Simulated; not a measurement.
# Zr2S2Ge2, PBE: a self-consistent calculation at fixed positions

Program: an electronic-structure code (development build), plane waves with its own PAW datasets. The cell is strained, with displaced atoms. It was generated, and needn't be a real material.

## Input

Lengths are in Å, energies in eV and positions fractional. Keys for the starting density, mixing and convergence are left out.

```yaml
crystal:
  lattice:
    - [3.669716, 0.006544, 0.106584]
    - [0.006544, 3.696255, -0.070431]
    - [0.235715, -0.155759, 7.978646]
  atoms:
    - { symbol: Zr, position: [0.036207, 0.488819, 0.274699] }
    - { symbol: Zr, position: [0.524598, 0.96631, 0.748008] }
    - { symbol: S, position: [0.960068, 0.426639, 0.600022] }
    - { symbol: S, position: [0.362042, 0.062781, 0.396334] }
    - { symbol: Ge, position: [0.989972, 0.021294, 0.991496] }
    - { symbol: Ge, position: [0.532945, 0.483252, 0.029812] }
kpoints:
  mp_grid: { grid: [5, 5, 3], shift: [0.5, 0.5, 0.5] }
magnetization:
  spin_polarized: false
scf:
  occupations: { method: fermi_dirac }
  lower_state_search: "off"
hamiltonian:
  pseudopotentials: { kind: paw }
  xc: pbe
basis:
  ecutwfc: 420
```

## Result

- Free energy: -18765.9793 eV per cell, -3127.6632 eV per atom (its zero depends on the PAW datasets)
- Energy extrapolated to zero smearing: -18765.9470 eV per cell
- Valence electrons: 64
- k-points at the start of the run: 38
- Spin: not polarised

Electrons near each atom are the smooth valence density's integral over a sphere (radii in Å: Zr 1.40, S 1.32, Ge 1.40). The spheres may overlap, only waves up to 11 Å⁻¹ are summed, and the values aren't ionic charges.

| Atom | Electrons |
|---|---|
| Zr 1 | 10.30 |
| Zr 2 | 10.02 |
| S 3 | 5.44 |
| S 4 | 5.57 |
| Ge 5 | 13.35 |
| Ge 6 | 13.34 |

Long-wave Fourier components of the smooth valence density, as its integral over the cell times exp(-iG·r), in electrons:

| h k l | d, Å | Re | Im |
|---|---|---|---|
| 0 0 1 | 7.964 | 15.7 | -1.73 |
| 0 0 2 | 3.982 | 8.40 | -0.64 |
| 0 1 0 | 3.694 | -0.10 | -4.49 |
| 1 0 0 | 3.665 | 1.26 | 0.56 |
| 1 0 1 | 3.406 | -5.68 | -3.38 |
| 0 1 -1 | 3.402 | 3.02 | -12.5 |
| 0 1 1 | 3.303 | -0.84 | 11.7 |
| 1 0 -1 | 3.258 | 2.67 | 11.4 |
| 1 0 2 | 2.779 | 4.68 | 4.87 |
| 0 1 -2 | 2.762 | 0.55 | -10.0 |
| 0 1 2 | 2.657 | 0.17 | 3.03 |
| 0 0 3 | 2.655 | 20.1 | -3.76 |
| 1 0 -2 | 2.621 | -1.79 | -0.24 |
| 1 1 0 | 2.609 | 4.64 | -3.23 |

This state isn't known to be the ground state.
